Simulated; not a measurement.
# Br4Cd2, a composed functional: a self-consistent calculation at fixed positions

Program: an electronic-structure code (development build), plane waves with its own PAW datasets. The cell matches entry 8104257 of the Crystallography Open Database, at 1.039 times its volume per atom.

## Input

Lengths are in Å, energies in eV and positions fractional. Keys for the starting density, mixing and convergence are left out.

```yaml
crystal:
  lattice:
    - [2.018028, 3.495327, 0.0]
    - [-2.018028, 3.495327, 0.0]
    - [0.0, 0.0, 12.721935]
  atoms:
    - { symbol: Br, position: [0.3333, 0.3334, 0.0] }
    - { symbol: Br, position: [0.6666, 0.6667, 0.5] }
    - { symbol: Cd, position: [0.3333, 0.3334, 0.375] }
    - { symbol: Cd, position: [0.6666, 0.6667, 0.875] }
    - { symbol: Br, position: [0.0, 0.0, 0.25] }
    - { symbol: Br, position: [0.0, 0.0, 0.75] }
kpoints:
  mp_grid: { grid: [3, 3, 1], shift: [0, 0, 0] }
magnetization:
  spin_polarized: false
scf:
  occupations: { method: fermi_dirac, width: 0.097 }
hamiltonian:
  pseudopotentials: { kind: paw }
  xc:
    exchange: hjs_pbesol
    correlation: pbesol
    exx: { coeff: 0.346, omega: 0.198 }
basis:
  ecutwfc: 420
```

## Result

The hybrid ran on the mesh above. Its free energy and density were then corrected to a 5×5×2 mesh, by adding the change that a PBEsol run showed between the two meshes.

- Free energy: -27466.3004 eV per cell, -4577.7167 eV per atom (its zero depends on the PAW datasets)
- Valence electrons: 68
- k-points at the start of the run: 4
- Spin: not polarised

Electrons near each atom are the smooth valence density's integral over a sphere (radii in Å: Br 1.40, Cd 1.40). The spheres may overlap, only waves up to 11 Å⁻¹ are summed, and the values aren't ionic charges.

| Atom | Electrons |
|---|---|
| Br 1 | 6.07 |
| Br 2 | 6.07 |
| Cd 3 | 18.50 |
| Cd 4 | 18.50 |
| Br 5 | 6.07 |
| Br 6 | 6.07 |

Long-wave Fourier components of the smooth valence density, as its integral over the cell times exp(-iG·r), in electrons:

| h k l | d, Å | Re | Im |
|---|---|---|---|
| 0 0 2 | 6.361 | 0.00 | 35.8 |
| 1 0 0 | 3.495 | -11.0 | -0.01 |
| 0 1 0 | 3.495 | -11.0 | 0.01 |
| 1 1 0 | 3.495 | -11.0 | 0.00 |
| 1 0 1 | 3.370 | -17.6 | 11.6 |
| 1 0 -1 | 3.370 | 17.6 | 11.6 |
| 0 1 1 | 3.370 | -17.6 | 11.6 |
| 0 1 -1 | 3.370 | 17.6 | 11.6 |
| 1 1 1 | 3.370 | 17.6 | -11.6 |
| 1 1 -1 | 3.370 | -17.6 | -11.6 |
| 0 0 4 | 3.180 | -15.3 | 0.00 |
| 1 0 2 | 3.063 | -8.89 | -13.6 |
| 1 0 -2 | 3.063 | -8.90 | 13.6 |
| 0 1 2 | 3.063 | -8.90 | -13.6 |

This state isn't known to be the ground state.
